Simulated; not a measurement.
# CuAu, r2SCAN +U with spin-orbit coupling: a self-consistent calculation at fixed positions

Program: an electronic-structure code (development build), plane waves with its own PAW datasets. The cell is a known structure type with other elements put in, then strained and with its atoms displaced. It was generated, and needn't be a real material.

## Input

Lengths are in Å, energies in eV and positions fractional. Keys for the starting density, mixing and convergence are left out.

```yaml
crystal:
  lattice:
    - [3.017042, 0.041021, -0.000719]
    - [0.041021, 2.986553, 0.025552]
    - [-0.000719, 0.025552, 3.001062]
  atoms:
    - { symbol: Cu, position: [0.957181, 0.95705, 0.003922], spin: 1, spin_axis: [-0.00024, 0.00851, 0.99996] }
    - { symbol: Au, position: [0.530166, 0.490899, 0.511034] }
kpoints:
  mp_grid: { grid: [6, 6, 6], shift: [0.5, 0.0, 0.5] }
magnetization:
  noncollinear: true
  spin_orbit: true
scf:
  occupations: { method: fermi_dirac }
hamiltonian:
  pseudopotentials: { kind: paw_fr }
  xc: r2scan
  hubbard:
    projectors: all-electron-ortho-atomic
    sites: [{ species: Cu, l: d, u_eff: 2.97 }]
basis:
  ecutwfc: 500
```

## Result

- Free energy: -19767.6398 eV per cell, -9883.8199 eV per atom (its zero depends on the PAW datasets)
- Energy extrapolated to zero smearing: -19767.6256 eV per cell
- Valence electrons: 38
- k-points at the start of the run: 216
- Spin: spinor wavefunctions, with every site's spin moment under 0.01 μB

Electrons near each atom are the smooth valence density's integral over a sphere (radii in Å: Cu 1.40, Au 1.40). The spheres may overlap, only waves up to 11 Å⁻¹ are summed, and the values aren't ionic charges.

| Atom | Electrons |
|---|---|
| Cu 1 | 18.99 |
| Au 2 | 18.14 |

Eigenvalues of the Hubbard occupation matrices (spin and orbital together):

- Cu 1 3d: 0.98 0.98 0.98 0.98 0.98 0.98 0.99 0.99 0.99 0.99

Long-wave Fourier components of the smooth valence density, as its integral over the cell times exp(-iG·r), in electrons:

| h k l | d, Å | Re | Im |
|---|---|---|---|
| 1 0 0 | 3.016 | 2.56 | 6.15 |
| 0 0 1 | 3.001 | 2.92 | 0.46 |
| 0 1 0 | 2.985 | 2.41 | 3.24 |
| 1 1 0 | 2.151 | 18.2 | 5.15 |
| 0 1 1 | 2.135 | 19.5 | 2.82 |
| 1 0 -1 | 2.128 | 19.2 | 2.54 |
| 1 0 1 | 2.126 | 19.1 | 0.91 |
| 0 1 -1 | 2.099 | 18.9 | 4.40 |
| 1 -1 0 | 2.093 | 19.2 | -1.86 |
| 1 1 1 | 1.758 | 3.51 | 6.15 |
| 1 1 -1 | 1.739 | 3.18 | 5.76 |
| 1 -1 -1 | 1.727 | 4.84 | 1.18 |
| 1 -1 1 | 1.707 | 5.03 | 1.36 |
| 2 0 0 | 1.508 | 11.0 | 3.05 |

This state isn't known to be the ground state.
